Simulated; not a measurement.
# BiZnCs2C6, a composed functional: a self-consistent calculation at fixed positions

Program: an electronic-structure code (development build), plane waves with its own PAW datasets. The cell is a known structure type with other elements put in, at an estimated volume. It was generated, and needn't be a real material.

## Input

Lengths are in Å, energies in eV and positions fractional. Keys for the starting density, mixing and convergence are left out.

```yaml
crystal:
  lattice:
    - [0.0, 4.541447, 4.541447]
    - [4.541447, 0.0, 4.541447]
    - [4.541447, 4.541447, 0.0]
  atoms:
    - { symbol: Bi, position: [0.0, 0.0, 0.0] }
    - { symbol: Zn, position: [0.5, 0.5, 0.5] }
    - { symbol: Cs, position: [0.25, 0.25, 0.25] }
    - { symbol: Cs, position: [0.75, 0.75, 0.75] }
    - { symbol: C, position: [0.25055, 0.74945, 0.25055] }
    - { symbol: C, position: [0.25055, 0.74945, 0.74945] }
    - { symbol: C, position: [0.74945, 0.25055, 0.74945] }
    - { symbol: C, position: [0.74945, 0.25055, 0.25055] }
    - { symbol: C, position: [0.25055, 0.25055, 0.74945] }
    - { symbol: C, position: [0.74945, 0.74945, 0.25055] }
kpoints:
  mp_grid: { grid: [2, 2, 2], shift: [0, 0, 0] }
magnetization:
  spin_polarized: false
scf:
  occupations: { method: fermi_dirac, width: 0.068 }
hamiltonian:
  pseudopotentials: { kind: paw }
  xc:
    exchange: hjs_pbesol
    correlation: pbesol
    exx: { coeff: 0.281, omega: 0.199 }
basis:
  ecutwfc: 420
```

## Result

The hybrid ran on the mesh above. Its free energy and density were then corrected to a 4×4×4 mesh, by adding the change that a PBEsol run showed between the two meshes.

- Free energy: -28272.4261 eV per cell, -2827.2426 eV per atom (its zero depends on the PAW datasets)
- Valence electrons: 69
- k-points at the start of the run: 3
- Spin: not polarised

Electrons near each atom are the smooth valence density's integral over a sphere (radii in Å: Bi 1.40, Zn 1.40, Cs 1.40, C 1.06). The spheres may overlap, only waves up to 11 Å⁻¹ are summed, and the values aren't ionic charges.

| Atom | Electrons |
|---|---|
| Bi 1 | 13.09 |
| Zn 2 | 11.38 |
| Cs 3 | 6.74 |
| Cs 4 | 6.74 |
| C 5 | 3.20 |
| C 6 | 3.20 |
| C 7 | 3.20 |
| C 8 | 3.20 |
| C 9 | 3.20 |
| C 10 | 3.20 |

Long-wave Fourier components of the smooth valence density, as its integral over the cell times exp(-iG·r), in electrons:

| h k l | d, Å | Re | Im |
|---|---|---|---|
| 0 0 1 | 5.244 | 1.18 | 0.00 |
| 0 1 0 | 5.244 | 1.18 | 0.00 |
| 1 0 0 | 5.244 | 1.18 | 0.00 |
| 1 1 1 | 5.244 | 1.18 | 0.00 |
| 0 1 1 | 4.541 | 16.2 | 0.00 |
| 1 0 1 | 4.541 | 16.2 | 0.00 |
| 1 1 0 | 4.541 | 16.2 | 0.00 |
| 0 1 -1 | 3.211 | 19.1 | 0.00 |
| 1 0 -1 | 3.211 | 19.1 | 0.00 |
| 1 1 2 | 3.211 | 19.1 | 0.00 |
| 1 -1 0 | 3.211 | 19.1 | 0.00 |
| 1 2 1 | 3.211 | 19.1 | 0.00 |
| 2 1 1 | 3.211 | 19.1 | 0.00 |
| 0 1 2 | 2.739 | -0.89 | 0.00 |

This state isn't known to be the ground state.
